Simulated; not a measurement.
# Mn2C2O8, revPBE: a self-consistent calculation at fixed positions

Program: an electronic-structure code (development build), plane waves with its own PAW datasets. The cell is a known structure type with other elements put in, then strained and with its atoms displaced. It was generated, and needn't be a real material.

## Input

Lengths are in Å, energies in eV and positions fractional. Keys for the starting density, mixing and convergence are left out.

```yaml
crystal:
  lattice:
    - [2.609766, 3.996987, -0.010453]
    - [2.59924, -3.990032, 0.023378]
    - [-0.015085, 0.026089, -6.139253]
  atoms:
    - { symbol: Mn, position: [0.001791, 0.002139, 0.993871] }
    - { symbol: Mn, position: [0.987557, 0.004935, 0.503527] }
    - { symbol: C, position: [0.351359, 0.645151, 0.752296] }
    - { symbol: C, position: [0.622311, 0.353184, 0.251752] }
    - { symbol: O, position: [0.22527, 0.759006, 0.967534] }
    - { symbol: O, position: [0.762402, 0.246343, 0.457616] }
    - { symbol: O, position: [0.742582, 0.244337, 0.039537] }
    - { symbol: O, position: [0.235626, 0.748076, 0.554756] }
    - { symbol: O, position: [0.733993, 0.779101, 0.746142] }
    - { symbol: O, position: [0.301167, 0.22628, 0.25112] }
    - { symbol: O, position: [0.770808, 0.709645, 0.231122] }
    - { symbol: O, position: [0.225974, 0.272431, 0.750552] }
kpoints:
  mp_grid: { grid: [4, 4, 3], shift: [0.0, 0.5, 0.0] }
magnetization:
  spin_polarized: false
scf:
  occupations: { method: fermi_dirac }
  lower_state_search: "off"
hamiltonian:
  pseudopotentials: { kind: paw }
  xc: revpbe
basis:
  ecutwfc: 420
```

## Result

- Free energy: -12845.4826 eV per cell, -1070.4569 eV per atom (its zero depends on the PAW datasets)
- Energy extrapolated to zero smearing: -12845.2580 eV per cell
- Valence electrons: 86
- k-points at the start of the run: 24
- Spin: not polarised

Electrons near each atom are the smooth valence density's integral over a sphere (radii in Å: Mn 1.40, C 1.06, O 0.95). The spheres may overlap, only waves up to 11 Å⁻¹ are summed, and the values aren't ionic charges.

| Atom | Electrons |
|---|---|
| Mn 1 | 15.00 |
| Mn 2 | 14.85 |
| C 3 | 3.85 |
| C 4 | 4.28 |
| O 5 | 5.55 |
| O 6 | 5.56 |
| O 7 | 5.55 |
| O 8 | 5.62 |
| O 9 | 5.59 |
| O 10 | 5.78 |
| O 11 | 5.63 |
| O 12 | 5.61 |

Long-wave Fourier components of the smooth valence density, as its integral over the cell times exp(-iG·r), in electrons:

| h k l | d, Å | Re | Im |
|---|---|---|---|
| 0 0 1 | 6.139 | 0.75 | 1.01 |
| 1 0 0 | 4.368 | 21.4 | 0.84 |
| 0 1 0 | 4.358 | 21.1 | -0.69 |
| 1 -1 0 | 3.993 | 21.0 | -1.09 |
| 0 1 -1 | 3.568 | 8.91 | -0.50 |
| 1 0 1 | 3.560 | 8.40 | 1.73 |
| 1 0 -1 | 3.558 | -8.67 | -3.03 |
| 0 1 1 | 3.539 | -8.47 | 2.15 |
| 1 -1 1 | 3.361 | -9.89 | -1.82 |
| 1 -1 -1 | 3.335 | 10.5 | -3.17 |
| 0 0 2 | 3.070 | 14.2 | -1.69 |
| 1 1 0 | 2.604 | 21.8 | 1.90 |
| 0 1 -2 | 2.520 | 18.4 | -0.91 |
| 1 0 2 | 2.512 | 21.8 | 1.35 |

This state isn't known to be the ground state.
